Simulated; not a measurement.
# Si2Ru2Er, a composed functional: a self-consistent calculation at fixed positions

Program: an electronic-structure code (development build), plane waves with its own PAW datasets. The cell is a known structure type with other elements put in, then strained and with its atoms displaced. It was generated, and needn't be a real material.

## Input

Lengths are in Å, energies in eV and positions fractional. Keys for the starting density, mixing and convergence are left out.

```yaml
crystal:
  lattice:
    - [0.100827, 4.146829, -0.035876]
    - [4.184179, 0.100827, -0.049465]
    - [2.19958, 2.165225, -4.709424]
  atoms:
    - { symbol: Si, position: [0.32497, 0.350426, 0.263432] }
    - { symbol: Si, position: [0.683283, 0.602789, 0.756153] }
    - { symbol: Ru, position: [0.714904, 0.251699, 0.521123] }
    - { symbol: Ru, position: [0.256665, 0.758575, 0.527087] }
    - { symbol: Er, position: [0.017883, 0.997221, 0.032891] }
kpoints:
  mp_grid: { grid: [5, 5, 4], shift: [0.5, 0.5, 0.5] }
magnetization:
  spin_polarized: false
scf:
  occupations: { method: cold, width: 0.0804 }
  lower_state_search: "off"
hamiltonian:
  pseudopotentials: { kind: paw }
  xc: { exchange: { slater: 0.13, rpbe: 0.87 }, correlation: pbe }
basis:
  ecutwfc: 420
```

## Result

- Free energy: -25051.7409 eV per cell, -5010.3482 eV per atom (its zero depends on the PAW datasets)
- Energy extrapolated to zero smearing: -25051.7483 eV per cell
- Valence electrons: 62
- k-points at the start of the run: 50
- Spin: not polarised

Electrons near each atom are the smooth valence density's integral over a sphere (radii in Å: Si 1.40, Ru 1.40, Er 1.40). The spheres may overlap, only waves up to 11 Å⁻¹ are summed, and the values aren't ionic charges.

| Atom | Electrons |
|---|---|
| Si 1 | 3.99 |
| Si 2 | 4.16 |
| Ru 3 | 15.49 |
| Ru 4 | 15.56 |
| Er 5 | 20.05 |

Long-wave Fourier components of the smooth valence density, as its integral over the cell times exp(-iG·r), in electrons:

| h k l | d, Å | Re | Im |
|---|---|---|---|
| 0 0 1 | 4.665 | -7.91 | 0.19 |
| 0 1 1 | 3.848 | 12.9 | -3.21 |
| 1 0 1 | 3.810 | 15.9 | -5.15 |
| 0 1 0 | 3.781 | 14.6 | -0.10 |
| 1 0 0 | 3.763 | 11.9 | -2.09 |
| 1 1 1 | 3.016 | -3.10 | -2.38 |
| 1 -1 0 | 2.874 | -2.57 | -4.46 |
| 1 1 2 | 2.567 | 27.4 | -10.2 |
| 0 1 2 | 2.524 | 13.6 | -5.22 |
| 1 0 2 | 2.507 | 8.95 | -5.93 |
| 1 1 0 | 2.500 | 28.0 | -0.40 |
| 0 1 -1 | 2.468 | 12.9 | 2.96 |
| 1 0 -1 | 2.468 | 15.1 | 1.63 |
| 1 -1 -1 | 2.452 | 27.0 | 5.21 |

This state isn't known to be the ground state.
